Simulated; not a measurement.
# Ge4Zr2, PBE: a self-consistent calculation at fixed positions

Program: an electronic-structure code (development build), plane waves with its own PAW datasets. The cell is strained, with displaced atoms. It was generated, and needn't be a real material.

## Input

Lengths are in Å, energies in eV and positions fractional. Keys for the starting density, mixing and convergence are left out.

```yaml
crystal:
  lattice:
    - [3.658102, -0.025497, 0.02897]
    - [1.879432, -7.307139, 0.001995]
    - [-0.02875, -0.006273, -3.654699]
  atoms:
    - { symbol: Ge, position: [0.727563, 0.523728, 0.749982] }
    - { symbol: Ge, position: [0.309098, 0.500045, 0.269104] }
    - { symbol: Zr, position: [0.167055, 0.761517, 0.781637] }
    - { symbol: Zr, position: [0.912664, 0.215008, 0.238126] }
    - { symbol: Ge, position: [0.410476, 0.078007, 0.757342] }
    - { symbol: Ge, position: [0.57875, 0.888447, 0.278306] }
kpoints:
  mp_grid: { grid: [5, 3, 5], shift: [0.5, 0.0, 0.0] }
magnetization:
  spin_polarized: false
scf:
  occupations: { method: fermi_dirac }
  lower_state_search: "off"
hamiltonian:
  pseudopotentials: { kind: paw }
  xc: pbe
basis:
  ecutwfc: 420
```

## Result

- Free energy: -25548.5141 eV per cell, -4258.0857 eV per atom (its zero depends on the PAW datasets)
- Energy extrapolated to zero smearing: -25548.4874 eV per cell
- Valence electrons: 80
- k-points at the start of the run: 38
- Spin: not polarised

Electrons near each atom are the smooth valence density's integral over a sphere (radii in Å: Ge 1.40, Zr 1.40). The spheres may overlap, only waves up to 11 Å⁻¹ are summed, and the values aren't ionic charges.

| Atom | Electrons |
|---|---|
| Ge 1 | 13.54 |
| Ge 2 | 13.45 |
| Zr 3 | 10.59 |
| Zr 4 | 10.22 |
| Ge 5 | 13.56 |
| Ge 6 | 13.49 |

Long-wave Fourier components of the smooth valence density, as its integral over the cell times exp(-iG·r), in electrons:

| h k l | d, Å | Re | Im |
|---|---|---|---|
| 0 1 0 | 7.294 | -1.45 | 4.42 |
| 0 0 1 | 3.654 | -0.68 | 0.19 |
| 0 2 0 | 3.647 | 14.8 | -3.55 |
| 1 1 0 | 3.559 | -5.72 | -5.68 |
| 1 0 0 | 3.536 | -14.0 | -2.57 |
| 0 1 1 | 3.272 | -2.58 | -0.17 |
| 0 1 -1 | 3.263 | 3.46 | -0.95 |
| 1 2 0 | 2.943 | -22.0 | -2.53 |
| 1 -1 0 | 2.904 | -8.59 | 2.53 |
| 0 2 1 | 2.586 | 13.5 | 0.85 |
| 0 2 -1 | 2.577 | -18.2 | -4.69 |
| 1 1 -1 | 2.568 | -8.48 | 2.03 |
| 1 0 -1 | 2.562 | 3.60 | -1.01 |
| 1 1 1 | 2.531 | 12.1 | -3.10 |

This state isn't known to be the ground state.
